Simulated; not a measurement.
# S2Cl8Sm4, PBE: a self-consistent calculation at fixed positions

Program: an electronic-structure code (development build), plane waves with its own PAW datasets. The cell is disordered. It was generated, and needn't be a real material.

## Input

Lengths are in Å, energies in eV and positions fractional. Keys for the starting density, mixing and convergence are left out.

```yaml
crystal:
  lattice:
    - [7.547023, 1.131958, 0.306262]
    - [0.165309, 5.774637, -0.122252]
    - [1.965784, -0.638941, 8.756971]
  atoms:
    - { symbol: S, position: [0.463523, 0.223605, 0.168216] }
    - { symbol: S, position: [0.410719, 0.730238, 0.761752] }
    - { symbol: Cl, position: [0.093402, 0.331253, 0.72303] }
    - { symbol: Cl, position: [0.353277, 0.130714, 0.929258] }
    - { symbol: Cl, position: [0.23697, 0.106404, 0.452368] }
    - { symbol: Cl, position: [0.777025, 0.220533, 0.861839] }
    - { symbol: Cl, position: [0.126676, 0.645762, 0.018341] }
    - { symbol: Cl, position: [0.75268, 0.903376, 0.038988] }
    - { symbol: Cl, position: [0.068954, 0.907505, 0.812068] }
    - { symbol: Cl, position: [0.430389, 0.748828, 0.038952] }
    - { symbol: Sm, position: [0.000278, 0.166664, 0.206815] }
    - { symbol: Sm, position: [0.998911, 0.700116, 0.495158] }
    - { symbol: Sm, position: [0.570542, 0.200977, 0.598309] }
    - { symbol: Sm, position: [0.575925, 0.666823, 0.329621] }
kpoints:
  mp_grid: { grid: [3, 3, 2], shift: [0.5, 0.0, 0.5] }
magnetization:
  spin_polarized: false
scf:
  occupations: { method: fermi_dirac }
  lower_state_search: "off"
hamiltonian:
  pseudopotentials: { kind: paw }
  xc: pbe
basis:
  ecutwfc: 420
```

## Result

- Free energy: -43402.6738 eV per cell, -3100.1910 eV per atom (its zero depends on the PAW datasets)
- Energy extrapolated to zero smearing: -43400.8501 eV per cell
- Valence electrons: 132
- k-points at the start of the run: 9
- Spin: not polarised

Electrons near each atom are the smooth valence density's integral over a sphere (radii in Å: S 1.32, Cl 1.28, Sm 1.40). The spheres may overlap, only waves up to 11 Å⁻¹ are summed, and the values aren't ionic charges.

| Atom | Electrons |
|---|---|
| S 1 | 5.01 |
| S 2 | 5.04 |
| Cl 3 | 6.18 |
| Cl 4 | 6.18 |
| Cl 5 | 6.19 |
| Cl 6 | 6.16 |
| Cl 7 | 6.13 |
| Cl 8 | 6.15 |
| Cl 9 | 6.15 |
| Cl 10 | 6.19 |
| Sm 11 | 13.53 |
| Sm 12 | 13.56 |
| Sm 13 | 13.54 |
| Sm 14 | 13.57 |

Long-wave Fourier components of the smooth valence density, as its integral over the cell times exp(-iG·r), in electrons:

| h k l | d, Å | Re | Im |
|---|---|---|---|
| 0 0 1 | 8.646 | -1.97 | -3.66 |
| 1 0 0 | 7.251 | 0.78 | -3.44 |
| 1 0 1 | 6.460 | 5.73 | -4.53 |
| 0 1 0 | 5.637 | 12.6 | -1.74 |
| 0 1 -1 | 5.042 | 1.19 | -3.43 |
| 1 1 0 | 4.966 | 3.06 | -0.09 |
| 1 0 -1 | 4.949 | -4.80 | -4.34 |
| 0 1 1 | 4.456 | 15.1 | 1.19 |
| 1 1 1 | 4.428 | -11.1 | -4.76 |
| 0 0 2 | 4.323 | 4.95 | -1.46 |
| 1 0 2 | 4.239 | 1.10 | -1.84 |
| 1 1 -1 | 4.194 | 24.9 | -7.95 |
| 1 -1 1 | 4.087 | 10.5 | -0.24 |
| 1 -1 0 | 4.068 | 1.19 | -1.55 |

This state isn't known to be the ground state.
